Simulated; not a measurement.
# La2Se4VO2, PBE: a self-consistent calculation at fixed positions

Program: an electronic-structure code (development build), plane waves with its own PAW datasets. The cell is a crystal's, with a point defect. It was generated, and needn't be a real material.

## Input

Lengths are in Å, energies in eV and positions fractional. Keys for the starting density, mixing and convergence are left out.

```yaml
crystal:
  lattice:
    - [0.112868, 3.909043, -0.005747]
    - [5.838207, -1.784423, 0.022217]
    - [0.000549, 0.013297, -8.44834]
  atoms:
    - { symbol: La, position: [0.233436, 0.464585, 0.8004] }
    - { symbol: La, position: [0.749837, 0.526809, 0.18805] }
    - { symbol: Se, position: [0.947843, 0.915413, 0.803363] }
    - { symbol: Se, position: [0.044378, 0.093863, 0.209428] }
    - { symbol: Se, position: [0.631857, 0.277795, 0.535282] }
    - { symbol: Se, position: [0.358363, 0.711295, 0.459144] }
    - { symbol: V, position: [0.052148, 0.98469, 0.502522] }
    - { symbol: O, position: [0.651943, 0.313174, 0.940121] }
    - { symbol: O, position: [0.326027, 0.656151, 0.055082] }
kpoints:
  mp_grid: { grid: [5, 3, 2], shift: [0.5, 0.5, 0.5] }
magnetization:
  spin_polarized: false
scf:
  occupations: { method: fermi_dirac }
  lower_state_search: "off"
hamiltonian:
  pseudopotentials: { kind: paw }
  xc: pbe
basis:
  ecutwfc: 420
```

## Result

- Free energy: -38432.8507 eV per cell, -4270.3167 eV per atom (its zero depends on the PAW datasets)
- Energy extrapolated to zero smearing: -38432.7516 eV per cell
- Valence electrons: 111
- k-points at the start of the run: 15
- Spin: not polarised

Electrons near each atom are the smooth valence density's integral over a sphere (radii in Å: La 1.40, Se 1.40, V 1.40, O 0.95). The spheres may overlap, only waves up to 11 Å⁻¹ are summed, and the values aren't ionic charges.

| Atom | Electrons |
|---|---|
| La 1 | 8.22 |
| La 2 | 8.25 |
| Se 3 | 14.84 |
| Se 4 | 14.86 |
| Se 5 | 15.03 |
| Se 6 | 15.11 |
| V 7 | 12.08 |
| O 8 | 5.54 |
| O 9 | 5.59 |

Long-wave Fourier components of the smooth valence density, as its integral over the cell times exp(-iG·r), in electrons:

| h k l | d, Å | Re | Im |
|---|---|---|---|
| 0 0 1 | 8.448 | -15.1 | -0.28 |
| 0 1 0 | 5.887 | 8.37 | -0.80 |
| 0 1 -1 | 4.838 | -6.49 | -1.57 |
| 0 1 1 | 4.823 | -9.57 | -0.03 |
| 0 0 2 | 4.224 | 9.95 | 1.74 |
| 1 0 0 | 3.771 | 11.6 | -3.38 |
| 1 -1 0 | 3.643 | 13.5 | -2.41 |
| 1 0 1 | 3.446 | 3.65 | 3.78 |
| 1 0 -1 | 3.441 | 12.9 | 3.69 |
| 0 1 -2 | 3.438 | 2.46 | -0.23 |
| 0 1 2 | 3.427 | -18.5 | 3.27 |
| 1 -1 1 | 3.351 | 12.2 | 3.77 |
| 1 -1 -1 | 3.341 | 3.68 | 3.68 |
| 0 2 0 | 2.944 | 0.10 | -0.85 |

This state isn't known to be the ground state.
